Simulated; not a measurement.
# HCl, revPBE0: a self-consistent calculation at fixed positions

Program: an electronic-structure code (development build), plane waves with its own PAW datasets. The cell is a known structure type with other elements put in, then strained and with its atoms displaced. It was generated, and needn't be a real material.

## Input

Lengths are in Å, energies in eV and positions fractional. Keys for the starting density, mixing and convergence are left out.

```yaml
crystal:
  lattice:
    - [0.00645, 2.56962, 2.619133]
    - [2.57886, 0.045933, 2.57965]
    - [2.546876, 2.498154, 0.077917]
  atoms:
    - { symbol: H, position: [0.966492, 0.9711, 0.025468] }
    - { symbol: Cl, position: [0.489498, 0.491719, 0.508361] }
kpoints:
  mp_grid: { grid: [4, 4, 4], shift: [0, 0, 0] }
magnetization:
  spin_polarized: false
scf:
  occupations: { method: fermi_dirac }
hamiltonian:
  pseudopotentials: { kind: paw }
  xc: revpbe0
basis:
  ecutwfc: 420
```

## Result

The hybrid ran on the mesh above. Its free energy and density were then corrected to a 6×6×6 mesh, by adding the change that a revPBE run showed between the two meshes.

- Free energy: -1095.9415 eV per cell, -547.9707 eV per atom (its zero depends on the PAW datasets)
- Valence electrons: 8
- k-points at the start of the run: 36
- Spin: not polarised

Electrons near each atom are the smooth valence density's integral over a sphere (radii in Å: H 0.66, Cl 1.28). The spheres may overlap, only waves up to 11 Å⁻¹ are summed, and the values aren't ionic charges.

| Atom | Electrons |
|---|---|
| H 1 | 0.25 |
| Cl 2 | 6.05 |

Long-wave Fourier components of the smooth valence density, as its integral over the cell times exp(-iG·r), in electrons:

| h k l | d, Å | Re | Im |
|---|---|---|---|
| 1 1 1 | 2.986 | -3.10 | -0.12 |
| 1 0 0 | 2.977 | -3.09 | -0.13 |
| 0 1 0 | 2.915 | -2.98 | -0.09 |
| 0 0 1 | 2.866 | -2.90 | 0.10 |
| 0 1 1 | 2.559 | 2.90 | 0.01 |
| 1 1 0 | 2.558 | 2.86 | 0.44 |
| 1 0 1 | 2.509 | 2.79 | 0.05 |
| 2 1 1 | 1.834 | 1.07 | 0.20 |
| 1 2 1 | 1.823 | 1.04 | 0.18 |
| 1 -1 0 | 1.801 | 1.00 | 0.02 |
| 1 0 -1 | 1.796 | 0.97 | 0.16 |
| 1 1 2 | 1.782 | 0.95 | 0.02 |
| 0 1 -1 | 1.751 | 0.86 | 0.13 |
| 2 2 1 | 1.565 | -0.29 | -0.02 |

This state isn't known to be the ground state.
